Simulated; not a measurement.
# Cu2H8Na4, r2SCAN: a self-consistent calculation at fixed positions

Program: an electronic-structure code (development build), plane waves with its own PAW datasets. The cell is a known structure type with other elements put in, then strained and with its atoms displaced. It was generated, and needn't be a real material.

## Input

Lengths are in Å, energies in eV and positions fractional. Keys for the starting density, mixing and convergence are left out.

```yaml
crystal:
  lattice:
    - [3.119706, 0.008025, 0.003425]
    - [0.023015, 8.940319, -0.014348]
    - [-0.226939, -0.009184, 5.419065]
  atoms:
    - { symbol: Cu, position: [0.006733, 0.996855, 0.999356] }
    - { symbol: Cu, position: [0.997021, 0.500933, 0.498527] }
    - { symbol: H, position: [0.576477, 0.448432, 0.266077] }
    - { symbol: H, position: [0.42117, 0.950763, 0.231906] }
    - { symbol: H, position: [0.439286, 0.548043, 0.732618] }
    - { symbol: H, position: [0.565038, 0.047934, 0.765452] }
    - { symbol: Na, position: [0.516822, 0.181623, 0.421322] }
    - { symbol: Na, position: [0.487251, 0.685185, 0.076044] }
    - { symbol: Na, position: [0.486115, 0.816411, 0.574669] }
    - { symbol: Na, position: [0.507632, 0.316068, 0.918655] }
    - { symbol: H, position: [0.013484, 0.187994, 0.131266] }
    - { symbol: H, position: [0.985676, 0.690266, 0.378613] }
    - { symbol: H, position: [0.997363, 0.813257, 0.878302] }
    - { symbol: H, position: [0.017492, 0.308753, 0.624103] }
kpoints:
  mp_grid: { grid: [6, 2, 4], shift: [0.0, 0.5, 0.0] }
magnetization:
  spin_polarized: false
scf:
  occupations: { method: cold, width: 0.1644 }
  lower_state_search: "off"
hamiltonian:
  pseudopotentials: { kind: paw }
  xc: r2scan
basis:
  ecutwfc: 500
```

## Result

- Free energy: -19343.5072 eV per cell, -1381.6791 eV per atom (its zero depends on the PAW datasets)
- Energy extrapolated to zero smearing: -19343.5029 eV per cell
- Valence electrons: 82
- k-points at the start of the run: 24
- Spin: not polarised

Electrons near each atom are the smooth valence density's integral over a sphere (radii in Å: Cu 1.40, H 0.66, Na 1.40). The spheres may overlap, only waves up to 11 Å⁻¹ are summed, and the values aren't ionic charges.

| Atom | Electrons |
|---|---|
| Cu 1 | 18.41 |
| Cu 2 | 18.37 |
| H 3 | 0.62 |
| H 4 | 0.63 |
| H 5 | 0.61 |
| H 6 | 0.61 |
| Na 7 | 8.38 |
| Na 8 | 8.37 |
| Na 9 | 8.38 |
| Na 10 | 8.36 |
| H 11 | 0.66 |
| H 12 | 0.67 |
| H 13 | 0.67 |
| H 14 | 0.66 |

Long-wave Fourier components of the smooth valence density, as its integral over the cell times exp(-iG·r), in electrons:

| h k l | d, Å | Re | Im |
|---|---|---|---|
| 0 1 0 | 8.940 | 0.23 | 0.51 |
| 0 0 1 | 5.419 | -0.14 | -0.06 |
| 0 1 -1 | 4.641 | 23.8 | 0.30 |
| 0 1 1 | 4.628 | 24.1 | 0.26 |
| 0 2 0 | 4.470 | 13.1 | 0.47 |
| 0 2 -1 | 3.454 | 9.44 | 0.96 |
| 0 2 1 | 3.443 | -9.65 | 0.79 |
| 1 0 0 | 3.117 | 2.98 | -0.50 |
| 0 3 0 | 2.980 | -0.19 | 0.76 |
| 1 1 0 | 2.948 | 2.03 | -0.55 |
| 1 -1 0 | 2.939 | -2.24 | -1.20 |
| 1 0 -1 | 2.751 | -0.20 | -0.97 |
| 0 0 2 | 2.710 | 39.2 | 0.75 |
| 1 0 1 | 2.656 | 0.22 | -1.36 |

This state isn't known to be the ground state.
